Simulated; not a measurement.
# Bi2O9SrTa2, a composed functional: a self-consistent calculation at fixed positions

Program: an electronic-structure code (development build), plane waves with its own PAW datasets. The cell is disordered. It was generated, and needn't be a real material.

## Input

Lengths are in Å, energies in eV and positions fractional. Keys for the starting density, mixing and convergence are left out.

```yaml
crystal:
  lattice:
    - [5.415655, -0.043926, -0.45377]
    - [-0.462578, 6.445736, -0.806881]
    - [-0.006085, 0.200903, 5.748385]
  atoms:
    - { symbol: Bi, position: [0.256245, 0.050308, 0.7229] }
    - { symbol: Bi, position: [0.761915, 0.23277, 0.792111] }
    - { symbol: O, position: [0.880062, 0.011997, 0.47981] }
    - { symbol: O, position: [0.181559, 0.387853, 0.631137] }
    - { symbol: O, position: [0.61417, 0.761021, 0.338726] }
    - { symbol: Sr, position: [0.793285, 0.73163, 0.780285] }
    - { symbol: O, position: [0.171432, 0.919849, 0.080798] }
    - { symbol: O, position: [0.891163, 0.052686, 0.113527] }
    - { symbol: O, position: [0.296535, 0.187628, 0.124525] }
    - { symbol: O, position: [0.205614, 0.829248, 0.371322] }
    - { symbol: O, position: [0.536904, 0.008695, 0.093068] }
    - { symbol: O, position: [0.329836, 0.660951, 0.581021] }
    - { symbol: Ta, position: [0.774132, 0.386722, 0.308635] }
    - { symbol: Ta, position: [0.302882, 0.558756, 0.043613] }
kpoints:
  mp_grid: { grid: [4, 3, 3], shift: [0.0, 0.5, 0.5] }
magnetization:
  spin_polarized: false
scf:
  occupations: { method: fermi_dirac, width: 0.0293 }
  lower_state_search: "off"
hamiltonian:
  pseudopotentials: { kind: paw }
  xc: { exchange: r2scan, correlation: pbesol }
basis:
  ecutwfc: 500
```

## Result

- Free energy: -53423.9545 eV per cell, -3815.9967 eV per atom (its zero depends on the PAW datasets)
- Energy extrapolated to zero smearing: -53423.9466 eV per cell
- Valence electrons: 120
- k-points at the start of the run: 19
- Spin: not polarised

Electrons near each atom are the smooth valence density's integral over a sphere (radii in Å: Bi 1.40, O 0.95, Sr 1.40, Ta 1.40). The spheres may overlap, only waves up to 11 Å⁻¹ are summed, and the values aren't ionic charges.

| Atom | Electrons |
|---|---|
| Bi 1 | 12.76 |
| Bi 2 | 12.89 |
| O 3 | 5.50 |
| O 4 | 5.50 |
| O 5 | 5.39 |
| Sr 6 | 8.09 |
| O 7 | 5.51 |
| O 8 | 5.45 |
| O 9 | 5.46 |
| O 10 | 5.42 |
| O 11 | 5.40 |
| O 12 | 5.42 |
| Ta 13 | 10.59 |
| Ta 14 | 10.58 |

Long-wave Fourier components of the smooth valence density, as the integral over the cell of the density times exp(-iG·r), in electrons:

| h k l | d, Å | Re | Im |
|---|---|---|---|
| 0 1 0 | 6.468 | 13.6 | -5.00 |
| 0 0 1 | 5.705 | 5.31 | 2.71 |
| 1 0 0 | 5.399 | 1.58 | -5.26 |
| 0 1 -1 | 4.497 | -3.15 | -8.07 |
| 1 -1 0 | 4.310 | -4.97 | 3.25 |
| 1 0 -1 | 4.114 | -7.05 | -7.74 |
| 0 1 1 | 4.089 | 11.3 | -3.91 |
| 1 1 0 | 3.997 | 15.2 | -7.96 |
| 1 0 1 | 3.754 | -1.85 | -0.13 |
| 1 1 -1 | 3.488 | 0.26 | 12.4 |
| 1 -1 -1 | 3.455 | -1.83 | -3.97 |
| 1 -1 1 | 3.424 | 0.15 | -0.61 |
| 0 2 0 | 3.234 | 3.43 | -3.94 |
| 1 1 1 | 3.094 | -3.35 | 1.59 |

This state isn't known to be the ground state.
